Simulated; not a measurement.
# Si4Fe2V4, HSE06: a self-consistent calculation at fixed positions

Program: an electronic-structure code (development build), plane waves with its own PAW datasets. The cell is a known structure type with other elements put in, then strained and with its atoms displaced. It was generated, and needn't be a real material.

## Input

Lengths are in Å, energies in eV and positions fractional. Keys for the starting density, mixing and convergence are left out.

```yaml
crystal:
  lattice:
    - [6.051334, 0.00816, 0.011608]
    - [0.00816, 5.961092, -0.043981]
    - [0.006451, -0.024441, 3.446469]
  atoms:
    - { symbol: Si, position: [0.380192, 0.882081, 0.019507] }
    - { symbol: Si, position: [0.121578, 0.439007, 0.979195] }
    - { symbol: Si, position: [0.606934, 0.090448, 0.039859] }
    - { symbol: Si, position: [0.881074, 0.617996, 0.040452] }
    - { symbol: Fe, position: [0.008423, 0.012822, 0.03804] }
    - { symbol: Fe, position: [0.49456, 0.498003, 0.001433] }
    - { symbol: V, position: [0.161483, 0.693325, 0.543306] }
    - { symbol: V, position: [0.304655, 0.213348, 0.487263] }
    - { symbol: V, position: [0.825352, 0.311454, 0.518603] }
    - { symbol: V, position: [0.678082, 0.815823, 0.502717] }
kpoints:
  mp_grid: { grid: [2, 2, 4], shift: [0, 0, 0] }
magnetization:
  spin_polarized: false
scf:
  occupations: { method: fermi_dirac, width: 0.019 }
hamiltonian:
  pseudopotentials: { kind: paw }
  xc: hse06
basis:
  ecutwfc: 420
```

## Result

The hybrid ran on the mesh above. Its free energy and density were then corrected to a 3×3×5 mesh, by adding the change that a PBE run showed between the two meshes.

- Free energy: -23141.9771 eV per cell, -2314.1977 eV per atom (its zero depends on the PAW datasets)
- Valence electrons: 100
- k-points at the start of the run: 12
- Spin: not polarised

Electrons near each atom are the smooth valence density's integral over a sphere (radii in Å: Si 1.40, Fe 1.40, V 1.40). The spheres may overlap, only waves up to 11 Å⁻¹ are summed, and the values aren't ionic charges.

| Atom | Electrons |
|---|---|
| Si 1 | 4.47 |
| Si 2 | 4.80 |
| Si 3 | 4.44 |
| Si 4 | 4.61 |
| Fe 5 | 15.97 |
| Fe 6 | 16.05 |
| V 7 | 12.74 |
| V 8 | 12.36 |
| V 9 | 12.32 |
| V 10 | 12.55 |

Long-wave Fourier components of the smooth valence density, as its integral over the cell times exp(-iG·r), in electrons:

| h k l | d, Å | Re | Im |
|---|---|---|---|
| 1 0 0 | 6.051 | 2.26 | -1.51 |
| 0 1 0 | 5.961 | -1.41 | -0.60 |
| 1 1 0 | 4.252 | 14.3 | 0.68 |
| 1 -1 0 | 4.241 | 16.5 | 1.81 |
| 0 0 1 | 3.446 | -5.70 | -0.86 |
| 2 0 0 | 3.026 | 3.45 | -2.46 |
| 0 1 -1 | 3.002 | 2.24 | 4.20 |
| 1 0 1 | 2.999 | -1.41 | -1.91 |
| 1 0 -1 | 2.990 | -2.56 | -0.80 |
| 0 2 0 | 2.980 | -0.80 | 0.98 |
| 0 1 1 | 2.965 | -1.82 | -4.20 |
| 2 1 0 | 2.701 | 20.2 | -1.67 |
| 2 -1 0 | 2.695 | -20.8 | -4.44 |
| 1 -1 1 | 2.692 | 22.1 | -6.11 |

This state isn't known to be the ground state.
